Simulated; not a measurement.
# ErPt4Sn6, r2SCAN: a self-consistent calculation at fixed positions

Program: an electronic-structure code (development build), plane waves with its own PAW datasets. The system is an isolated atom, molecule or cluster in a periodic box.

## Input

Lengths are in Å, energies in eV and positions fractional. Keys for the starting density, mixing and convergence are left out.

```yaml
crystal:
  lattice:
    - [14.111749, 0.0, 0.0]
    - [0.0, 14.538645, 0.0]
    - [0.0, 0.0, 14.304787]
  atoms:
    - { symbol: Er, position: [0.47905957, 0.500456578, 0.504240528] }
    - { symbol: Pt, position: [0.671710449, 0.521159627, 0.502951442] }
    - { symbol: Sn, position: [0.597945029, 0.59537498, 0.676140592] }
    - { symbol: Pt, position: [0.396646708, 0.579504064, 0.666410599] }
    - { symbol: Sn, position: [0.61941934, 0.33406495, 0.485183479] }
    - { symbol: Pt, position: [0.412302557, 0.318650044, 0.478814479] }
    - { symbol: Sn, position: [0.33931614, 0.388301358, 0.644628364] }
    - { symbol: Sn, position: [0.60549934, 0.622536798, 0.351905006] }
    - { symbol: Pt, position: [0.400695548, 0.60817975, 0.340860771] }
    - { symbol: Sn, position: [0.328289551, 0.681349956, 0.513111152] }
    - { symbol: Sn, position: [0.344910911, 0.415284955, 0.323859408] }
kpoints:
  mp_grid: { grid: [1, 1, 1], shift: [0.0, 0.0, 0.0] }
magnetization:
  spin_polarized: false
scf:
  occupations: { method: gaussian, width: 0.048 }
hamiltonian:
  pseudopotentials: { kind: paw }
  xc: r2scan
basis:
  ecutwfc: 500
```

## Result

- Free energy: -98466.3317 eV per cell, -8951.4847 eV per atom (its zero depends on the PAW datasets)
- Energy extrapolated to zero smearing: -98466.2900 eV per cell
- Valence electrons: 178
- k-points at the start of the run: 1
- Spin: not polarised

Electrons near each atom are the smooth valence density's integral over a sphere (radii in Å: Er 1.40, Pt 1.40, Sn 1.40). The spheres may overlap, only waves up to 11 Å⁻¹ are summed, and the values aren't ionic charges.

| Atom | Electrons |
|---|---|
| Er 1 | 20.05 |
| Pt 2 | 16.87 |
| Sn 3 | 12.02 |
| Pt 4 | 16.84 |
| Sn 5 | 12.03 |
| Pt 6 | 16.86 |
| Sn 7 | 12.03 |
| Sn 8 | 12.03 |
| Pt 9 | 16.79 |
| Sn 10 | 12.01 |
| Sn 11 | 12.01 |

Long-wave Fourier components of the smooth valence density, as its integral over the cell times exp(-iG·r), in electrons:

| h k l | d, Å | Re | Im |
|---|---|---|---|
| 0 1 0 | 14.539 | -131 | 7.93 |
| 0 0 1 | 14.305 | -130 | -1.32 |
| 1 0 0 | 14.112 | -126 | -26.6 |
| 0 1 1 | 10.197 | 93.1 | 0.50 |
| 0 1 -1 | 10.197 | 94.6 | 3.50 |
| 1 1 0 | 10.126 | 90.1 | 9.06 |
| 1 -1 0 | 10.126 | 96.6 | 20.0 |
| 1 0 1 | 10.046 | 91.9 | 14.6 |
| 1 0 -1 | 10.046 | 92.5 | 12.0 |
| 1 1 1 | 8.265 | -67.1 | -6.14 |
| 1 1 -1 | 8.265 | -70.7 | -9.16 |
| 1 -1 1 | 8.265 | -64.9 | 1.58 |
| 1 -1 -1 | 8.265 | -65.8 | -0.90 |
| 0 2 0 | 7.269 | 36.5 | -21.3 |

This state isn't known to be the ground state.
